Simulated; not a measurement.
# Ce2In6, r2SCAN: a self-consistent calculation at fixed positions

Program: an electronic-structure code (development build), plane waves with its own PAW datasets. The cell is strained, with displaced atoms. It was generated, and needn't be a real material.

## Input

Lengths are in Å, energies in eV and positions fractional. Keys for the starting density, mixing and convergence are left out.

```yaml
crystal:
  lattice:
    - [4.657115, -0.153917, -4.760447]
    - [-0.031418, 4.769268, 0.122498]
    - [4.621606, 0.09108, 4.724938]
  atoms:
    - { symbol: Ce, position: [0.985618, 0.008862, 0.025061], spin: 1.0 }
    - { symbol: Ce, position: [0.487976, 0.008555, 0.496735], spin: -1.0 }
    - { symbol: In, position: [0.24315, 0.520188, 0.765112] }
    - { symbol: In, position: [0.74434, 0.49863, 0.243334] }
    - { symbol: In, position: [0.997308, 0.022556, 0.500494] }
    - { symbol: In, position: [0.501154, 0.98198, 0.020895] }
    - { symbol: In, position: [0.255454, 0.512545, 0.256001] }
    - { symbol: In, position: [0.76761, 0.492286, 0.743234] }
kpoints:
  mp_grid: { grid: [3, 4, 3], shift: [0.5, 0.5, 0.0] }
magnetization:
  spin_polarized: true
scf:
  occupations: { method: methfessel_paxton, width: 0.0279 }
hamiltonian:
  pseudopotentials: { kind: paw }
  xc: r2scan
basis:
  ecutwfc: 500
```

## Result

- Free energy: -46854.4164 eV per cell, -5856.8020 eV per atom (its zero depends on the PAW datasets)
- Energy extrapolated to zero smearing: -46854.4163 eV per cell
- Valence electrons: 102
- k-points at the start of the run: 18
- Spin: collinear
- Total spin moment of the cell: about 0.0 μB

Electrons near each atom are the smooth valence density's integral over a sphere (radii in Å: Ce 1.40, In 1.40). The spheres may overlap, only waves up to 11 Å⁻¹ are summed, and the values aren't ionic charges. The spin moments are the program's own, from other spheres that don't overlap.

| Atom | Electrons | Spin moment, μB |
|---|---|---|
| Ce 1 | 9.37 | 0.95 |
| Ce 2 | 9.36 | -0.98 |
| In 3 | 11.44 | 0.00 |
| In 4 | 11.48 | 0.00 |
| In 5 | 11.47 | 0.00 |
| In 6 | 11.48 | 0.00 |
| In 7 | 11.49 | 0.00 |
| In 8 | 11.44 | 0.00 |

Long-wave Fourier components of the smooth valence density, as its integral over the cell times exp(-iG·r), in electrons:

| h k l | d, Å | Re | Im |
|---|---|---|---|
| 1 0 0 | 6.653 | 0.94 | 0.36 |
| 0 0 1 | 6.606 | 0.43 | -3.23 |
| 0 1 0 | 4.764 | -4.59 | 0.35 |
| 1 0 -1 | 4.738 | -4.77 | -1.92 |
| 1 0 1 | 4.639 | -4.61 | 3.15 |
| 1 -1 0 | 3.960 | -3.26 | 2.67 |
| 0 1 1 | 3.914 | -0.63 | 0.15 |
| 0 1 -1 | 3.816 | -0.63 | 4.59 |
| 1 1 0 | 3.793 | 1.60 | -2.05 |
| 1 -1 -1 | 3.449 | -6.05 | 3.92 |
| 1 -1 1 | 3.346 | -5.61 | -0.56 |
| 2 0 0 | 3.326 | -5.78 | 3.01 |
| 0 0 2 | 3.303 | -6.35 | -2.77 |
| 1 1 1 | 3.302 | -5.89 | 0.21 |

This state isn't known to be the ground state. An open f shell has many self-consistent states, and a run often ends in a higher one.
